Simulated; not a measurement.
# O6CdV2, a composed functional: a self-consistent calculation at fixed positions

Program: an electronic-structure code (development build), plane waves with its own PAW datasets. The cell is disordered. It was generated, and needn't be a real material.

## Input

Lengths are in Å, energies in eV and positions fractional. Keys for the starting density, mixing and convergence are left out.

```yaml
crystal:
  lattice:
    - [5.482166, 0.162102, 0.227903]
    - [-0.260428, 4.209514, 0.271967]
    - [-0.212918, 0.260865, 4.72692]
  atoms:
    - { symbol: O, position: [0.783539, 0.22433, 0.584047] }
    - { symbol: O, position: [0.928956, 0.154938, 0.929974] }
    - { symbol: Cd, position: [0.566941, 0.080925, 0.192931] }
    - { symbol: V, position: [0.636294, 0.691951, 0.741443] }
    - { symbol: V, position: [0.076334, 0.910635, 0.387282] }
    - { symbol: O, position: [0.765759, 0.560282, 0.244757] }
    - { symbol: O, position: [0.262099, 0.544964, 0.071178] }
    - { symbol: O, position: [0.225073, 0.252557, 0.766916] }
    - { symbol: O, position: [0.360034, 0.442826, 0.436816] }
kpoints:
  mp_grid: { grid: [4, 4, 4], shift: [0.5, 0.5, 0.5] }
magnetization:
  spin_polarized: false
scf:
  occupations: { method: fermi_dirac, width: 0.0484 }
  lower_state_search: "off"
hamiltonian:
  pseudopotentials: { kind: paw }
  xc: { exchange: { slater: 0.77, b88: 0.23 }, correlation: lyp }
basis:
  ecutwfc: 420
```

## Result

- Free energy: -17118.6480 eV per cell, -1902.0720 eV per atom (its zero depends on the PAW datasets)
- Energy extrapolated to zero smearing: -17118.6029 eV per cell
- Valence electrons: 82
- k-points at the start of the run: 32
- Spin: not polarised

Electrons near each atom are the smooth valence density's integral over a sphere (radii in Å: O 0.95, Cd 1.40, V 1.40). The spheres may overlap, only waves up to 11 Å⁻¹ are summed, and the values aren't ionic charges.

| Atom | Electrons |
|---|---|
| O 1 | 5.40 |
| O 2 | 5.35 |
| Cd 3 | 18.78 |
| V 4 | 11.55 |
| V 5 | 11.51 |
| O 6 | 5.40 |
| O 7 | 5.31 |
| O 8 | 5.29 |
| O 9 | 5.37 |

Long-wave Fourier components of the smooth valence density, as its integral over the cell times exp(-iG·r), in electrons:

| h k l | d, Å | Re | Im |
|---|---|---|---|
| 1 0 0 | 5.487 | -9.75 | 8.46 |
| 0 0 1 | 4.704 | -1.68 | -11.5 |
| 0 1 0 | 4.193 | 7.99 | -5.85 |
| 1 0 1 | 3.574 | -6.08 | 6.80 |
| 1 0 -1 | 3.568 | -3.79 | -3.89 |
| 1 -1 0 | 3.380 | 3.63 | 3.48 |
| 0 1 1 | 3.338 | -1.12 | -14.0 |
| 1 1 0 | 3.285 | 0.94 | 5.72 |
| 0 1 -1 | 2.956 | 1.82 | 6.15 |
| 1 -1 -1 | 2.881 | 5.19 | -8.39 |
| 1 1 1 | 2.824 | 8.77 | 0.28 |
| 2 0 0 | 2.744 | -1.97 | -14.2 |
| 1 -1 1 | 2.627 | -19.4 | 24.2 |
| 1 1 -1 | 2.579 | -25.3 | 2.55 |

This state isn't known to be the ground state.
